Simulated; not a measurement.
# S3MoTl3, a composed functional: a self-consistent calculation at fixed positions

Program: an electronic-structure code (development build), plane waves with its own PAW datasets. The cell is a crystal's, with a point defect. It was generated, and needn't be a real material.

## Input

Lengths are in Å, energies in eV and positions fractional. Keys for the starting density, mixing and convergence are left out.

```yaml
crystal:
  lattice:
    - [-3.806706, 3.822352, 3.823862]
    - [3.81694, -3.812878, 3.824622]
    - [3.789771, 3.795943, -3.814388]
  atoms:
    - { symbol: S, position: [0.310804, 0.308881, 0.317472] }
    - { symbol: S, position: [0.627074, 0.97128, 0.996141] }
    - { symbol: S, position: [0.014847, 0.009396, 0.693302] }
    - { symbol: Mo, position: [0.979314, 0.010519, 0.982136] }
    - { symbol: Tl, position: [0.020195, 0.513327, 0.472644] }
    - { symbol: Tl, position: [0.515428, 0.016312, 0.499737] }
    - { symbol: Tl, position: [0.512679, 0.481003, 0.996887] }
kpoints:
  mp_grid: { grid: [4, 4, 4], shift: [0.0, 0.0, 0.0] }
magnetization:
  spin_polarized: false
scf:
  occupations: { method: fermi_dirac }
  lower_state_search: "off"
hamiltonian:
  pseudopotentials: { kind: paw }
  xc: { exchange: slater, correlation: lda }
basis:
  ecutwfc: 420
```

## Result

- Free energy: -40890.1239 eV per cell, -5841.4463 eV per atom (its zero depends on the PAW datasets)
- Energy extrapolated to zero smearing: -40890.0330 eV per cell
- Valence electrons: 71
- k-points at the start of the run: 36
- Spin: not polarised

Electrons near each atom are the smooth valence density's integral over a sphere (radii in Å: S 1.32, Mo 1.40, Tl 1.40). The spheres may overlap, only waves up to 11 Å⁻¹ are summed, and the values aren't ionic charges.

| Atom | Electrons |
|---|---|
| S 1 | 5.41 |
| S 2 | 5.24 |
| S 3 | 5.65 |
| Mo 4 | 13.21 |
| Tl 5 | 11.16 |
| Tl 6 | 11.15 |
| Tl 7 | 11.15 |

Long-wave Fourier components of the smooth valence density, as its integral over the cell times exp(-iG·r), in electrons:

| h k l | d, Å | Re | Im |
|---|---|---|---|
| 1 0 0 | 5.404 | 0.57 | 0.57 |
| 0 1 0 | 5.401 | 8.61 | -5.98 |
| 1 -1 0 | 5.395 | 7.23 | 4.22 |
| 0 1 -1 | 5.391 | 8.04 | -7.89 |
| 1 0 -1 | 5.386 | 0.97 | 2.67 |
| 0 0 1 | 5.371 | 2.32 | -0.09 |
| 1 1 -1 | 3.824 | 28.5 | -9.63 |
| 1 -1 1 | 3.809 | 29.6 | 5.57 |
| 1 -1 -1 | 3.803 | 29.8 | 0.20 |
| 1 1 0 | 3.121 | -0.51 | 6.73 |
| 0 2 -1 | 3.120 | 1.36 | -0.79 |
| 2 0 -1 | 3.120 | -1.06 | -3.67 |
| 2 -1 0 | 3.117 | 1.78 | -0.56 |
| 1 -2 0 | 3.115 | 1.56 | 9.18 |

This state isn't known to be the ground state.
